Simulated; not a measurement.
# P4AgNCd3, a composed functional: a self-consistent calculation at fixed positions

Program: an electronic-structure code (development build), plane waves with its own PAW datasets. The cell is a stack of two films. It was generated, and needn't be a real material.

## Input

Lengths are in Å, energies in eV and positions fractional. Keys for the starting density, mixing and convergence are left out.

```yaml
crystal:
  lattice:
    - [4.493094, -0.013035, -0.003879]
    - [0.01466, -5.161328, 0.02228]
    - [-0.006924, -0.035364, 7.984836]
  atoms:
    - { symbol: P, position: [0.294045, 0.837638, 0.168324] }
    - { symbol: P, position: [0.774166, 0.274666, 0.257181] }
    - { symbol: P, position: [0.432767, 0.148764, 0.042988] }
    - { symbol: P, position: [0.9564, 0.921522, 0.33081] }
    - { symbol: Ag, position: [0.960397, 0.501383, 0.562665] }
    - { symbol: "N", position: [0.575107, 0.029404, 0.818092] }
    - { symbol: Cd, position: [0.973631, 0.980803, 0.802926] }
    - { symbol: Cd, position: [0.46194, 0.004218, 0.592278] }
    - { symbol: Cd, position: [0.530468, 0.503306, 0.84817] }
kpoints:
  mp_grid: { grid: [4, 4, 3], shift: [0.0, 0.0, 0.0] }
magnetization:
  spin_polarized: false
scf:
  occupations: { method: gaussian, width: 0.0942 }
  lower_state_search: "off"
hamiltonian:
  pseudopotentials: { kind: paw }
  xc: { exchange: { pbe: 0.71, rpbe: 0.29 }, correlation: pbesol }
basis:
  ecutwfc: 420
```

## Result

- Free energy: -35813.9423 eV per cell, -3979.3269 eV per atom (its zero depends on the PAW datasets)
- Energy extrapolated to zero smearing: -35813.9373 eV per cell
- Valence electrons: 104
- k-points at the start of the run: 26
- Spin: not polarised

Electrons near each atom are the smooth valence density's integral over a sphere (radii in Å: P 1.39, Ag 1.40, N 1.02, Cd 1.40). The spheres may overlap, only waves up to 11 Å⁻¹ are summed, and the values aren't ionic charges.

| Atom | Electrons |
|---|---|
| P 1 | 4.97 |
| P 2 | 4.56 |
| P 3 | 5.00 |
| P 4 | 4.88 |
| Ag 5 | 17.92 |
| N 6 | 5.12 |
| Cd 7 | 19.18 |
| Cd 8 | 19.01 |
| Cd 9 | 18.69 |

Long-wave Fourier components of the smooth valence density, as its integral over the cell times exp(-iG·r), in electrons:

| h k l | d, Å | Re | Im |
|---|---|---|---|
| 0 0 1 | 7.985 | -9.23 | 41.2 |
| 0 1 0 | 5.161 | 11.4 | -0.34 |
| 1 0 0 | 4.493 | -4.67 | 7.29 |
| 0 1 1 | 4.352 | -1.92 | 4.08 |
| 0 1 -1 | 4.317 | 0.86 | -5.77 |
| 0 0 2 | 3.992 | -6.82 | 1.32 |
| 1 0 -1 | 3.919 | -4.78 | 5.50 |
| 1 0 1 | 3.913 | -15.0 | -5.21 |
| 1 1 0 | 3.398 | 0.96 | -2.74 |
| 1 -1 0 | 3.379 | -4.63 | -11.3 |
| 0 1 2 | 3.171 | -13.4 | -7.27 |
| 0 1 -2 | 3.144 | -11.4 | 3.58 |
| 1 1 1 | 3.132 | 31.3 | 10.4 |
| 1 1 -1 | 3.122 | 33.0 | 0.37 |

This state isn't known to be the ground state.
